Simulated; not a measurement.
# Sn2Y, a composed functional: a self-consistent calculation at fixed positions

Program: an electronic-structure code (development build), plane waves with its own PAW datasets. The cell is a known structure type with other elements put in, at an estimated volume. It was generated, and needn't be a real material.

## Input

Lengths are in Å, energies in eV and positions fractional. Keys for the starting density, mixing and convergence are left out.

```yaml
crystal:
  lattice:
    - [4.257628, 0.0, 0.0]
    - [-2.128814, 3.687216, 0.0]
    - [0.0, 0.0, 4.578332]
  atoms:
    - { symbol: Sn, position: [0.3333, 0.6667, 0.5] }
    - { symbol: Sn, position: [0.6666, 0.3333, 0.5] }
    - { symbol: "Y", position: [0.0, 0.0, 0.0] }
kpoints:
  mp_grid: { grid: [5, 5, 4], shift: [0.0, 0.0, 0.0] }
magnetization:
  spin_polarized: false
scf:
  occupations: { method: fermi_dirac }
  lower_state_search: "off"
hamiltonian:
  pseudopotentials: { kind: paw }
  xc: { exchange: r2scan, correlation: pbesol }
basis:
  ecutwfc: 500
```

## Result

- Free energy: -15960.8569 eV per cell, -5320.2856 eV per atom (its zero depends on the PAW datasets)
- Energy extrapolated to zero smearing: -15960.8358 eV per cell
- Valence electrons: 39
- k-points at the start of the run: 27
- Spin: not polarised

Electrons near each atom are the smooth valence density's integral over a sphere (radii in Å: Sn 1.40, Y 1.40). The spheres may overlap, only waves up to 11 Å⁻¹ are summed, and the values aren't ionic charges.

| Atom | Electrons |
|---|---|
| Sn 1 | 12.82 |
| Sn 2 | 12.82 |
| Y 3 | 8.83 |

Long-wave Fourier components of the smooth valence density, as the integral over the cell of the density times exp(-iG·r), in electrons:

| h k l | d, Å | Re | Im |
|---|---|---|---|
| 0 0 1 | 4.578 | -14.0 | 0.00 |
| 0 1 0 | 3.687 | -3.20 | 0.00 |
| 1 0 0 | 3.687 | -3.20 | 0.00 |
| 1 -1 0 | 3.687 | -3.20 | 0.00 |
| 0 1 1 | 2.872 | 12.8 | 0.00 |
| 0 1 -1 | 2.872 | 12.8 | 0.00 |
| 1 0 1 | 2.872 | 12.8 | 0.00 |
| 1 0 -1 | 2.872 | 12.8 | 0.00 |
| 1 -1 1 | 2.872 | 12.8 | 0.00 |
| 1 -1 -1 | 2.872 | 12.8 | 0.00 |
| 0 0 2 | 2.289 | 15.9 | 0.00 |
| 1 1 0 | 2.129 | 14.5 | 0.00 |
| 1 -2 0 | 2.129 | 14.5 | 0.00 |
| 2 -1 0 | 2.129 | 14.5 | 0.01 |

This state isn't known to be the ground state.
